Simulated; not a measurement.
# Ir4B4Y2, a composed functional: a self-consistent calculation at fixed positions

Program: an electronic-structure code (development build), plane waves with its own PAW datasets. The cell is strained, with displaced atoms. It was generated, and needn't be a real material.

## Input

Lengths are in Å, energies in eV and positions fractional. Keys for the starting density, mixing and convergence are left out.

```yaml
crystal:
  lattice:
    - [-0.000727, 4.617176, 2.850673]
    - [-0.007616, -4.624784, 2.862907]
    - [5.392392, 0.007839, -2.864646]
  atoms:
    - { symbol: Ir, position: [0.709524, 0.487557, 0.976558] }
    - { symbol: Ir, position: [0.951391, 0.739565, 0.525191] }
    - { symbol: Ir, position: [0.243207, 0.510055, 0.011558] }
    - { symbol: Ir, position: [0.973711, 0.202553, 0.506061] }
    - { symbol: B, position: [0.685201, 0.793753, 0.255206] }
    - { symbol: B, position: [0.091272, 0.466094, 0.251136] }
    - { symbol: B, position: [0.267871, 0.178096, 0.737763] }
    - { symbol: B, position: [0.968059, 0.559384, 0.791522] }
    - { symbol: "Y", position: [0.398236, 0.175625, 0.330699] }
    - { symbol: "Y", position: [0.609515, 0.893702, 0.725585] }
kpoints:
  mp_grid: { grid: [2, 2, 2], shift: [0, 0, 0] }
magnetization:
  spin_polarized: false
scf:
  occupations: { method: fermi_dirac, width: 0.0399 }
hamiltonian:
  pseudopotentials: { kind: paw }
  xc:
    exchange: pbe
    correlation: pbe
    exx: { coeff: 0.39, omega: 0.142 }
basis:
  ecutwfc: 420
```

## Result

The hybrid ran on the mesh above. Its free energy and density were then corrected to a 4×4×4 mesh, by adding the change that a PBE run showed between the two meshes.

- Free energy: -56087.5542 eV per cell, -5608.7554 eV per atom (its zero depends on the PAW datasets)
- Valence electrons: 102
- k-points at the start of the run: 8
- Spin: not polarised

Electrons near each atom are the smooth valence density's integral over a sphere (radii in Å: Ir 1.40, B 1.15, Y 1.40). The spheres may overlap, only waves up to 11 Å⁻¹ are summed, and the values aren't ionic charges.

| Atom | Electrons |
|---|---|
| Ir 1 | 16.55 |
| Ir 2 | 16.66 |
| Ir 3 | 16.89 |
| Ir 4 | 16.79 |
| B 5 | 3.50 |
| B 6 | 3.05 |
| B 7 | 3.58 |
| B 8 | 3.52 |
| Y 9 | 8.85 |
| Y 10 | 8.87 |

Long-wave Fourier components of the smooth valence density, as its integral over the cell times exp(-iG·r), in electrons:

| h k l | d, Å | Re | Im |
|---|---|---|---|
| 0 0 1 | 5.388 | -5.04 | 4.78 |
| 1 -1 0 | 4.621 | 5.82 | 0.83 |
| 0 1 -1 | 4.440 | -23.3 | -0.16 |
| 0 1 0 | 4.429 | -16.6 | -1.23 |
| 1 0 -1 | 4.429 | -14.2 | -7.29 |
| 1 0 0 | 4.423 | 13.9 | 5.22 |
| 1 -1 1 | 3.510 | -7.48 | 0.25 |
| 1 -1 -1 | 3.505 | -1.22 | 3.05 |
| 0 1 -2 | 2.894 | -26.9 | 0.34 |
| 1 0 -2 | 2.890 | 20.6 | 8.78 |
| 0 1 1 | 2.885 | -29.6 | 2.91 |
| 1 0 1 | 2.885 | -24.4 | -2.11 |
| 1 1 -1 | 2.857 | 1.83 | 0.27 |
| 0 0 2 | 2.694 | 23.3 | 0.83 |

This state isn't known to be the ground state.
